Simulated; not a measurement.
# Sm2S4Rb2, PBE +U: a self-consistent calculation at fixed positions

Program: an electronic-structure code (development build), plane waves with its own PAW datasets. The cell is strained, with displaced atoms. It was generated, and needn't be a real material.

## Input

Lengths are in Å, energies in eV and positions fractional. Keys for the starting density, mixing and convergence are left out.

```yaml
crystal:
  lattice:
    - [5.842179, 3.33086, 0.202356]
    - [-2.057432, 3.521454, 0.013001]
    - [0.229307, -2.187609, 7.60742]
  atoms:
    - { symbol: Sm, position: [0.265694, 0.75539, 0.507494] }
    - { symbol: Sm, position: [0.758858, 0.266223, 0.504012] }
    - { symbol: S, position: [0.119605, 0.358946, 0.703015] }
    - { symbol: S, position: [0.614641, 0.837832, 0.693589] }
    - { symbol: S, position: [0.386783, 0.155278, 0.309053] }
    - { symbol: S, position: [0.895945, 0.641346, 0.294985] }
    - { symbol: Rb, position: [0.997062, 0.021551, 0.003698] }
    - { symbol: Rb, position: [0.496081, 0.496126, 0.999861] }
kpoints:
  mp_grid: { grid: [3, 5, 3], shift: [0.5, 0.0, 0.5] }
magnetization:
  spin_polarized: true
scf:
  occupations: { method: fermi_dirac }
hamiltonian:
  pseudopotentials: { kind: paw }
  xc: pbe
  hubbard:
    projectors: all-electron-ortho-atomic
    sites: [{ species: Sm, l: f, u_eff: 3.06 }]
basis:
  ecutwfc: 420
```

## Result

- Free energy: -26643.8117 eV per cell, -3330.4765 eV per atom (its zero depends on the PAW datasets)
- Energy extrapolated to zero smearing: -26643.8072 eV per cell
- Valence electrons: 74
- k-points at the start of the run: 23
- Spin: collinear
- Total spin moment of the cell: about 10.0 μB

Electrons near each atom are the smooth valence density's integral over a sphere (radii in Å: Sm 1.40, S 1.32, Rb 1.40). The spheres may overlap, only waves up to 11 Å⁻¹ are summed, and the values aren't ionic charges. The spin moments are the program's own, from other spheres that don't overlap.

| Atom | Electrons | Spin moment, μB |
|---|---|---|
| Sm 1 | 13.71 | 5.05 |
| Sm 2 | 13.67 | 5.07 |
| S 3 | 5.42 | -0.07 |
| S 4 | 5.46 | -0.07 |
| S 5 | 5.43 | -0.07 |
| S 6 | 5.39 | -0.08 |
| Rb 7 | 7.50 | 0.00 |
| Rb 8 | 7.49 | 0.00 |

Long-wave Fourier components of the smooth valence density, as its integral over the cell times exp(-iG·r), in electrons:

| h k l | d, Å | Re | Im |
|---|---|---|---|
| 0 0 1 | 7.638 | -19.8 | 0.83 |
| 1 0 0 | 6.702 | -0.47 | -0.37 |
| 1 0 -1 | 5.273 | 0.70 | 0.59 |
| 1 0 1 | 4.831 | 1.33 | -0.38 |
| 0 1 0 | 3.947 | -1.50 | -0.73 |
| 0 1 -1 | 3.933 | 1.16 | -0.61 |
| 0 0 2 | 3.819 | 19.6 | -1.74 |
| 1 0 -2 | 3.451 | -1.06 | 0.32 |
| 1 -1 0 | 3.450 | -8.54 | 0.91 |
| 1 1 -1 | 3.412 | -8.20 | 1.87 |
| 1 -1 1 | 3.373 | 16.0 | 0.25 |
| 1 1 0 | 3.354 | 15.8 | -2.88 |
| 2 0 0 | 3.351 | -7.22 | 3.22 |
| 1 0 2 | 3.199 | -0.73 | -0.03 |

This state isn't known to be the ground state. An open f shell has many self-consistent states, and a run often ends in a higher one.
